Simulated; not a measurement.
# Se8Mo6Pr, r2SCAN: a self-consistent calculation at fixed positions

Program: an electronic-structure code (development build), plane waves with its own PAW datasets. The cell is a known structure type with other elements put in, at an estimated volume. It was generated, and needn't be a real material.

## Input

Lengths are in Å, energies in eV and positions fractional. Keys for the starting density, mixing and convergence are left out.

```yaml
crystal:
  lattice:
    - [4.864242, 2.808376, 4.065511]
    - [-4.864242, 2.808376, 4.065511]
    - [0.0, -5.616741, 4.065511]
  atoms:
    - { symbol: Se, position: [0.247, 0.247, 0.247] }
    - { symbol: Se, position: [0.753, 0.753, 0.753] }
    - { symbol: Mo, position: [0.229, 0.4179, 0.563] }
    - { symbol: Mo, position: [0.563, 0.229, 0.4179] }
    - { symbol: Mo, position: [0.4179, 0.563, 0.229] }
    - { symbol: Mo, position: [0.771, 0.5821, 0.437] }
    - { symbol: Mo, position: [0.437, 0.771, 0.5821] }
    - { symbol: Mo, position: [0.5821, 0.437, 0.771] }
    - { symbol: Se, position: [0.384, 0.1281, 0.741] }
    - { symbol: Se, position: [0.741, 0.384, 0.1281] }
    - { symbol: Se, position: [0.1281, 0.741, 0.384] }
    - { symbol: Se, position: [0.616, 0.8719, 0.259] }
    - { symbol: Se, position: [0.259, 0.616, 0.8719] }
    - { symbol: Se, position: [0.8719, 0.259, 0.616] }
    - { symbol: Pr, position: [0.0, 0.0, 0.0] }
kpoints:
  mp_grid: { grid: [3, 3, 3], shift: [0.5, 0.5, 0.5] }
magnetization:
  spin_polarized: false
scf:
  occupations: { method: fermi_dirac }
  lower_state_search: standard
hamiltonian:
  pseudopotentials: { kind: paw }
  xc: r2scan
total_charge: -1
basis:
  ecutwfc: 500
```

## Result

- Free energy: -80577.6941 eV per cell, -5371.8463 eV per atom (its zero depends on the PAW datasets)
- Energy extrapolated to zero smearing: -80577.4756 eV per cell
- Valence electrons: 226
- k-points at the start of the run: 6
- Spin: not polarised

Electrons near each atom are the smooth valence density's integral over a sphere (radii in Å: Se 1.40, Mo 1.40, Pr 1.40). The spheres may overlap, only waves up to 11 Å⁻¹ are summed, and the values aren't ionic charges.

| Atom | Electrons |
|---|---|
| Se 1 | 15.35 |
| Se 2 | 15.35 |
| Mo 3 | 12.77 |
| Mo 4 | 12.77 |
| Mo 5 | 12.77 |
| Mo 6 | 12.77 |
| Mo 7 | 12.77 |
| Mo 8 | 12.77 |
| Se 9 | 15.27 |
| Se 10 | 15.27 |
| Se 11 | 15.27 |
| Se 12 | 15.27 |
| Se 13 | 15.27 |
| Se 14 | 15.27 |
| Pr 15 | 10.32 |

Long-wave Fourier components of the smooth valence density, as its integral over the cell times exp(-iG·r), in electrons:

| h k l | d, Å | Re | Im |
|---|---|---|---|
| 0 0 1 | 6.932 | -33.1 | 0.00 |
| 0 1 0 | 6.932 | -33.1 | 0.00 |
| 1 0 0 | 6.932 | -33.1 | 0.00 |
| 0 1 1 | 4.940 | 6.68 | 0.00 |
| 1 0 1 | 4.940 | 6.68 | 0.00 |
| 1 1 0 | 4.940 | 6.68 | 0.00 |
| 0 1 -1 | 4.864 | 8.29 | 0.00 |
| 1 0 -1 | 4.864 | 8.29 | 0.00 |
| 1 -1 0 | 4.864 | 8.29 | 0.00 |
| 1 1 1 | 4.066 | 19.2 | 0.00 |
| 1 1 -1 | 3.982 | 14.6 | 0.00 |
| 1 -1 1 | 3.982 | 14.6 | 0.00 |
| 1 -1 -1 | 3.982 | 14.6 | 0.00 |
| 0 0 2 | 3.466 | -34.5 | 0.00 |

This state isn't known to be the ground state.
